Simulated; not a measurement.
# Ba2Zn2F7O, r2SCAN: a self-consistent calculation at fixed positions

Program: an electronic-structure code (development build), plane waves with its own PAW datasets. The cell is a crystal's, with a point defect. It was generated, and needn't be a real material.

## Input

Lengths are in Å, energies in eV and positions fractional. Keys for the starting density, mixing and convergence are left out.

```yaml
crystal:
  lattice:
    - [4.314885, -0.065899, 0.074073]
    - [2.271678, -7.283673, 0.040133]
    - [-0.103148, 0.002487, -5.969494]
  atoms:
    - { symbol: Ba, position: [0.872062, 0.280089, 0.543866] }
    - { symbol: Ba, position: [0.133921, 0.706901, 0.003689] }
    - { symbol: Zn, position: [0.440676, 0.20733, 0.998305] }
    - { symbol: Zn, position: [0.530638, 0.829506, 0.493904] }
    - { symbol: F, position: [0.301255, 0.398165, 0.799523] }
    - { symbol: O, position: [0.679931, 0.611154, 0.282571] }
    - { symbol: F, position: [0.302868, 0.327261, 0.300196] }
    - { symbol: F, position: [0.691166, 0.639455, 0.783957] }
    - { symbol: F, position: [0.451274, 0.057668, 0.638545] }
    - { symbol: F, position: [0.523242, 0.940444, 0.17478] }
    - { symbol: F, position: [0.876806, 0.147462, 0.007626] }
    - { symbol: F, position: [0.098339, 0.816012, 0.509404] }
kpoints:
  mp_grid: { grid: [5, 3, 3], shift: [0.0, 0.5, 0.0] }
magnetization:
  spin_polarized: false
scf:
  occupations: { method: gaussian, width: 0.175 }
  lower_state_search: "off"
hamiltonian:
  pseudopotentials: { kind: paw }
  xc: r2scan
basis:
  ecutwfc: 500
```

## Result

- Free energy: -24829.0636 eV per cell, -2069.0886 eV per atom (its zero depends on the PAW datasets)
- Energy extrapolated to zero smearing: -24828.9857 eV per cell
- Valence electrons: 99
- k-points at the start of the run: 23
- Spin: not polarised

Electrons near each atom are the smooth valence density's integral over a sphere (radii in Å: Ba 1.40, Zn 1.40, F 0.96, O 0.95). The spheres may overlap, only waves up to 11 Å⁻¹ are summed, and the values aren't ionic charges.

| Atom | Electrons |
|---|---|
| Ba 1 | 7.31 |
| Ba 2 | 7.34 |
| Zn 3 | 11.89 |
| Zn 4 | 11.68 |
| F 5 | 6.79 |
| O 6 | 5.45 |
| F 7 | 6.73 |
| F 8 | 6.73 |
| F 9 | 6.76 |
| F 10 | 6.71 |
| F 11 | 6.76 |
| F 12 | 6.72 |

Long-wave Fourier components of the smooth valence density, as its integral over the cell times exp(-iG·r), in electrons:

| h k l | d, Å | Re | Im |
|---|---|---|---|
| 0 1 0 | 7.248 | 6.55 | -1.24 |
| 0 0 1 | 5.967 | -0.77 | 1.63 |
| 0 1 -1 | 4.607 | -5.38 | -11.1 |
| 0 1 1 | 4.607 | -0.95 | -17.6 |
| 1 1 0 | 4.168 | -17.2 | 1.61 |
| 1 0 0 | 4.098 | -22.1 | -3.27 |
| 0 2 0 | 3.624 | -19.8 | 0.91 |
| 1 1 -1 | 3.472 | 4.31 | 14.6 |
| 1 0 -1 | 3.431 | 0.21 | -3.66 |
| 1 1 1 | 3.365 | 0.84 | 18.0 |
| 1 0 1 | 3.328 | 1.40 | 0.44 |
| 1 2 0 | 3.268 | 13.0 | 0.08 |
| 1 -1 0 | 3.169 | 0.38 | -0.28 |
| 0 2 -1 | 3.098 | -6.09 | -21.5 |

This state isn't known to be the ground state.
